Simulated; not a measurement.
# Ca4Co4O12, PBE +U: a self-consistent calculation at fixed positions

Program: an electronic-structure code (development build), plane waves with its own PAW datasets. The cell is a known structure type with other elements put in, at an estimated volume. It was generated, and needn't be a real material.

## Input

Lengths are in Å, energies in eV and positions fractional. Keys for the starting density, mixing and convergence are left out.

```yaml
crystal:
  lattice:
    - [5.51441685, 0.0, 0.0]
    - [0.0, 2.83523775, -4.1704798]
    - [-0.90258147, -3.29931316, -8.3409596]
  atoms:
    - { symbol: Ca, position: [0.234, 0.367, 0.133] }
    - { symbol: Ca, position: [0.734, 0.367, 0.633] }
    - { symbol: Ca, position: [0.266, 0.633, 0.367] }
    - { symbol: Ca, position: [0.766, 0.633, 0.867] }
    - { symbol: Co, position: [0.3106, 0.1553, 0.8447] }
    - { symbol: Co, position: [0.8106, 0.1553, 0.3447] }
    - { symbol: Co, position: [0.1894, 0.8447, 0.6553] }
    - { symbol: Co, position: [0.6894, 0.8447, 0.1553] }
    - { symbol: O, position: [0.133, 0.96, 0.42] }
    - { symbol: O, position: [0.633, 0.96, 0.92] }
    - { symbol: O, position: [0.4565, 0.553, 0.7435] }
    - { symbol: O, position: [0.9565, 0.553, 0.2435] }
    - { symbol: O, position: [0.3365, 0.2, 0.6235] }
    - { symbol: O, position: [0.8365, 0.2, 0.1235] }
    - { symbol: O, position: [0.367, 0.04, 0.08] }
    - { symbol: O, position: [0.867, 0.04, 0.58] }
    - { symbol: O, position: [0.0435, 0.447, 0.7565] }
    - { symbol: O, position: [0.5435, 0.447, 0.2565] }
    - { symbol: O, position: [0.1635, 0.8, 0.8765] }
    - { symbol: O, position: [0.6635, 0.8, 0.3765] }
kpoints:
  mp_grid: { grid: [4, 4, 3], shift: [0.5, 0.0, 0.0] }
magnetization:
  spin_polarized: true
scf:
  occupations: { method: cold, width: 0.0108 }
hamiltonian:
  pseudopotentials: { kind: paw }
  xc: pbe
  hubbard:
    projectors: all-electron-ortho-atomic
    sites: [{ species: Co, l: d, u_eff: 2.89 }]
basis:
  ecutwfc: 420
```

## Result

- Free energy: -34576.1517 eV per cell, -1728.8076 eV per atom (its zero depends on the PAW datasets)
- Energy extrapolated to zero smearing: -34576.1517 eV per cell
- Valence electrons: 180
- k-points at the start of the run: 24 (the crystal's symmetry wasn't imposed)
- Spin: collinear
- Total spin moment of the cell: about 4.0 μB

Electrons near each atom are the smooth valence density's integral over a sphere (radii in Å: Ca 1.40, Co 1.39, O 0.95). The spheres may overlap, only waves up to 11 Å⁻¹ are summed, and the values aren't ionic charges. The spin moments are the program's own, from other spheres that don't overlap.

| Atom | Electrons | Spin moment, μB |
|---|---|---|
| Ca 1 | 9.02 | 0.01 |
| Ca 2 | 9.02 | 0.01 |
| Ca 3 | 9.02 | 0.01 |
| Ca 4 | 9.02 | 0.01 |
| Co 5 | 18.19 | 0.84 |
| Co 6 | 18.19 | 0.84 |
| Co 7 | 18.19 | 0.84 |
| Co 8 | 18.19 | 0.84 |
| O 9 | 5.73 | 0.01 |
| O 10 | 5.72 | 0.03 |
| O 11 | 5.73 | 0.03 |
| O 12 | 5.73 | 0.02 |
| O 13 | 5.72 | 0.03 |
| O 14 | 5.73 | 0.00 |
| O 15 | 5.72 | 0.03 |
| O 16 | 5.73 | 0.01 |
| O 17 | 5.73 | 0.02 |
| O 18 | 5.73 | 0.03 |
| O 19 | 5.73 | 0.00 |
| O 20 | 5.72 | 0.03 |

Long-wave Fourier components of the smooth valence density, as its integral over the cell times exp(-iG·r), in electrons:

| h k l | d, Å | Re | Im |
|---|---|---|---|
| 1 0 0 | 5.474 | 0.04 | 0.00 |
| 1 0 -1 | 4.683 | -47.4 | 0.00 |
| 1 0 1 | 4.170 | 19.5 | 0.00 |
| 0 1 0 | 4.170 | 19.4 | 0.00 |
| 0 1 2 | 4.170 | 19.4 | 0.00 |
| 0 0 2 | 3.709 | -31.6 | 0.00 |
| 1 -1 -1 | 3.709 | -31.6 | 0.00 |
| 1 1 1 | 3.709 | -31.6 | 0.00 |
| 1 1 0 | 3.432 | 0.05 | 0.00 |
| 1 -1 -2 | 3.432 | -0.04 | 0.00 |
| 1 0 -2 | 3.259 | -0.08 | 0.00 |
| 1 1 2 | 3.214 | -0.03 | 0.00 |
| 0 1 3 | 2.988 | -0.05 | 0.00 |
| 2 0 0 | 2.737 | -49.7 | 0.00 |

This state isn't known to be the ground state.
